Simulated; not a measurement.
# O4Sr2Re2, PBE with spin-orbit coupling: a self-consistent calculation at fixed positions

Program: an electronic-structure code (development build), plane waves with its own PAW datasets. The cell is a known structure type with other elements put in, at an estimated volume. It was generated, and needn't be a real material.

## Input

Lengths are in Å, energies in eV and positions fractional. Keys for the starting density, mixing and convergence are left out.

```yaml
crystal:
  lattice:
    - [3.065834, 0.0, 0.0]
    - [0.0, 6.796522, 0.0]
    - [0.0, 0.0, 5.131171]
  atoms:
    - { symbol: O, position: [0.25, 0.172, 0.75] }
    - { symbol: O, position: [0.75, 0.828, 0.25] }
    - { symbol: Sr, position: [0.25, 0.133, 0.25] }
    - { symbol: Sr, position: [0.75, 0.867, 0.75] }
    - { symbol: O, position: [0.25, 0.582, 0.75] }
    - { symbol: O, position: [0.75, 0.418, 0.25] }
    - { symbol: Re, position: [0.25, 0.6265, 0.25], spin: 2, spin_axis: [0.0, 0.0, 1.0] }
    - { symbol: Re, position: [0.75, 0.3735, 0.75], spin: -2, spin_axis: [0.0, 0.0, 1.0] }
kpoints:
  mp_grid: { grid: [6, 3, 4], shift: [0.5, 0.0, 0.5] }
magnetization:
  noncollinear: true
  spin_orbit: true
scf:
  occupations: { method: fermi_dirac }
hamiltonian:
  pseudopotentials: { kind: paw_fr }
  xc: pbe
total_charge: 2
basis:
  ecutwfc: 420
```

## Result

- Free energy: -31177.7673 eV per cell, -3897.2209 eV per atom (its zero depends on the PAW datasets)
- Energy extrapolated to zero smearing: -31177.6927 eV per cell
- Valence electrons: 72
- k-points at the start of the run: 24
- Spin: spinor wavefunctions
- Total spin moment of the cell: about (0.0, 0.0, 0.0) μB

Electrons near each atom are the smooth valence density's integral over a sphere (radii in Å: O 0.95, Sr 1.40, Re 1.40). The spheres may overlap, only waves up to 11 Å⁻¹ are summed, and the values aren't ionic charges. The spin moments are the program's own, under a smooth weight round each atom that overlaps its neighbours', so an atom can show some of a neighbour's spin and they needn't add up to the total.

| Atom | Electrons | Spin moment (x, y, z), μB |
|---|---|---|
| O 1 | 5.68 | 0.00, 0.00, -0.20 |
| O 2 | 5.68 | 0.00, 0.00, 0.20 |
| Sr 3 | 8.11 | 0.00, 0.00, -0.01 |
| Sr 4 | 8.11 | 0.00, 0.00, 0.01 |
| O 5 | 5.62 | 0.00, 0.00, -0.10 |
| O 6 | 5.62 | 0.00, 0.00, 0.10 |
| Re 7 | 13.44 | 0.00, 0.00, 1.04 |
| Re 8 | 13.44 | 0.00, 0.00, -1.04 |

Long-wave Fourier components of the smooth valence density, as its integral over the cell times exp(-iG·r), in electrons:

| h k l | d, Å | Re | Im |
|---|---|---|---|
| 0 1 0 | 6.796 | -11.7 | 0.00 |
| 0 1 1 | 4.095 | 9.62 | 0.00 |
| 0 1 -1 | 4.095 | -9.62 | 0.00 |
| 0 2 0 | 3.398 | -1.99 | 0.00 |
| 0 2 1 | 2.833 | -9.29 | 0.00 |
| 0 2 -1 | 2.833 | 9.29 | 0.00 |
| 1 1 0 | 2.795 | 1.13 | 0.00 |
| 1 -1 0 | 2.795 | -1.13 | 0.00 |
| 1 0 1 | 2.632 | -5.75 | 0.00 |
| 1 0 -1 | 2.632 | 5.75 | 0.00 |
| 0 0 2 | 2.566 | -36.8 | 0.00 |
| 1 1 1 | 2.454 | 1.32 | 0.00 |
| 1 1 -1 | 2.454 | -1.32 | 0.00 |
| 1 -1 1 | 2.454 | 1.32 | 0.00 |

This state isn't known to be the ground state.
